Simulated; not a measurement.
# RhC4O4, B3LYP: a self-consistent calculation at fixed positions

Program: an electronic-structure code (development build), plane waves with its own PAW datasets. The system is an isolated atom, molecule or cluster in a periodic box.

## Input

Lengths are in Å, energies in eV and positions fractional. Keys for the starting density, mixing and convergence are left out.

```yaml
crystal:
  lattice:
    - [12.492454, 0.0, 0.0]
    - [0.0, 12.39526, 0.0]
    - [0.0, 0.0, 12.445284]
  atoms:
    - { symbol: Rh, position: [0.557808387, 0.479981863, 0.563938881], spin: 1 }
    - { symbol: C, position: [0.568486599, 0.628630926, 0.647350955] }
    - { symbol: O, position: [0.597916945, 0.698081748, 0.699295312] }
    - { symbol: C, position: [0.387822334, 0.419680434, 0.583557402] }
    - { symbol: O, position: [0.299569271, 0.394975337, 0.593689721] }
    - { symbol: C, position: [0.648046219, 0.353535506, 0.630262036] }
    - { symbol: O, position: [0.700430729, 0.301918252, 0.670353626] }
    - { symbol: C, position: [0.585906342, 0.488650677, 0.394578476] }
    - { symbol: O, position: [0.607666587, 0.502911292, 0.300704688] }
kpoints:
  mp_grid: { grid: [1, 1, 1], shift: [0, 0, 0] }
magnetization:
  spin_polarized: true
scf:
  occupations: { method: fermi_dirac }
hamiltonian:
  pseudopotentials: { kind: paw }
  xc: b3lyp
basis:
  ecutwfc: 420
```

## Result

- Free energy: -9694.8151 eV per cell, -1077.2017 eV per atom (its zero depends on the PAW datasets)
- Energy extrapolated to zero smearing: -9694.8151 eV per cell
- Valence electrons: 57
- k-points at the start of the run: 1
- Spin: collinear
- Total spin moment of the cell: about 1.0 μB

Electrons near each atom are the smooth valence density's integral over a sphere (radii in Å: Rh 1.40, C 1.06, O 0.95). The spheres may overlap, only waves up to 11 Å⁻¹ are summed, and the values aren't ionic charges. The spin moments are the program's own, from other spheres that don't overlap.

| Atom | Electrons | Spin moment, μB |
|---|---|---|
| Rh 1 | 16.22 | 0.66 |
| C 2 | 4.80 | 0.00 |
| O 3 | 6.00 | 0.00 |
| C 4 | 4.66 | 0.01 |
| O 5 | 5.97 | 0.00 |
| C 6 | 5.38 | 0.00 |
| O 7 | 6.20 | 0.00 |
| C 8 | 4.40 | 0.00 |
| O 9 | 5.86 | 0.01 |

Long-wave Fourier components of the smooth valence density, as its integral over the cell times exp(-iG·r), in electrons:

| h k l | d, Å | Re | Im |
|---|---|---|---|
| 1 0 0 | 12.492 | -40.4 | 17.1 |
| 0 0 1 | 12.445 | -37.8 | 20.3 |
| 0 1 0 | 12.395 | -42.8 | -7.92 |
| 1 0 1 | 8.817 | 22.7 | -20.1 |
| 1 0 -1 | 8.817 | 32.1 | 4.48 |
| 1 1 0 | 8.799 | 31.6 | -9.45 |
| 1 -1 0 | 8.799 | 32.6 | -11.3 |
| 0 1 1 | 8.782 | 33.5 | -1.78 |
| 0 1 -1 | 8.782 | 27.2 | 17.4 |
| 1 1 1 | 7.185 | -22.3 | 8.52 |
| 1 1 -1 | 7.185 | -22.8 | -4.04 |
| 1 -1 1 | 7.185 | -26.4 | 14.2 |
| 1 -1 -1 | 7.185 | -21.1 | 2.29 |
| 2 0 0 | 6.246 | 8.82 | -26.3 |

This state isn't known to be the ground state.
